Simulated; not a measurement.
# Ga7Si, PBE: a self-consistent calculation at fixed positions

Program: an electronic-structure code (development build), plane waves with its own PAW datasets. The cell is a crystal's, with a point defect. It was generated, and needn't be a real material.

## Input

Lengths are in Å, energies in eV and positions fractional. Keys for the starting density, mixing and convergence are left out.

```yaml
crystal:
  lattice:
    - [-6.636528, -0.020676, 3.768406]
    - [-0.016282, -4.475478, -0.004389]
    - [2.209434, 0.011845, 3.763552]
  atoms:
    - { symbol: Ga, position: [0.084923, 0.924845, 0.21804] }
    - { symbol: Ga, position: [0.597575, 0.985683, 0.7494] }
    - { symbol: Ga, position: [0.319038, 0.548331, 0.954067] }
    - { symbol: Ga, position: [0.818903, 0.576575, 0.548641] }
    - { symbol: Ga, position: [0.431604, 0.059609, 0.207103] }
    - { symbol: Ga, position: [0.896118, 0.073489, 0.749986] }
    - { symbol: Si, position: [0.158031, 0.445626, 0.498079] }
    - { symbol: Ga, position: [0.678168, 0.426176, 0.999277] }
kpoints:
  mp_grid: { grid: [3, 4, 4], shift: [0.0, 0.0, 0.0] }
magnetization:
  spin_polarized: false
scf:
  occupations: { method: fermi_dirac }
  lower_state_search: "off"
hamiltonian:
  pseudopotentials: { kind: paw }
  xc: pbe
basis:
  ecutwfc: 420
```

## Result

- Free energy: -27114.7465 eV per cell, -3389.3433 eV per atom (its zero depends on the PAW datasets)
- Energy extrapolated to zero smearing: -27114.7093 eV per cell
- Valence electrons: 95
- k-points at the start of the run: 26
- Spin: not polarised

Electrons near each atom are the smooth valence density's integral over a sphere (radii in Å: Ga 1.40, Si 1.40). The spheres may overlap, only waves up to 11 Å⁻¹ are summed, and the values aren't ionic charges.

| Atom | Electrons |
|---|---|
| Ga 1 | 12.02 |
| Ga 2 | 12.34 |
| Ga 3 | 12.09 |
| Ga 4 | 12.24 |
| Ga 5 | 12.12 |
| Ga 6 | 12.30 |
| Si 7 | 3.25 |
| Ga 8 | 12.24 |

Long-wave Fourier components of the smooth valence density, as its integral over the cell times exp(-iG·r), in electrons:

| h k l | d, Å | Re | Im |
|---|---|---|---|
| 1 0 0 | 7.631 | -4.38 | 11.3 |
| 0 1 0 | 4.475 | 8.45 | -0.24 |
| 0 0 1 | 4.364 | 13.5 | 6.86 |
| 1 1 0 | 3.869 | 6.60 | 2.06 |
| 1 -1 0 | 3.852 | -3.67 | -8.75 |
| 2 0 0 | 3.816 | -2.55 | 4.91 |
| 1 0 -1 | 3.812 | 7.13 | -9.30 |
| 1 0 1 | 3.765 | -35.4 | -9.01 |
| 0 1 -1 | 3.133 | -5.99 | -1.43 |
| 0 1 1 | 3.116 | -1.79 | -9.11 |
| 1 1 -1 | 2.912 | 27.2 | 4.74 |
| 2 1 0 | 2.911 | 32.3 | -9.51 |
| 2 -1 0 | 2.896 | 28.2 | -3.99 |
| 2 0 -1 | 2.893 | 2.54 | 2.09 |

This state isn't known to be the ground state.
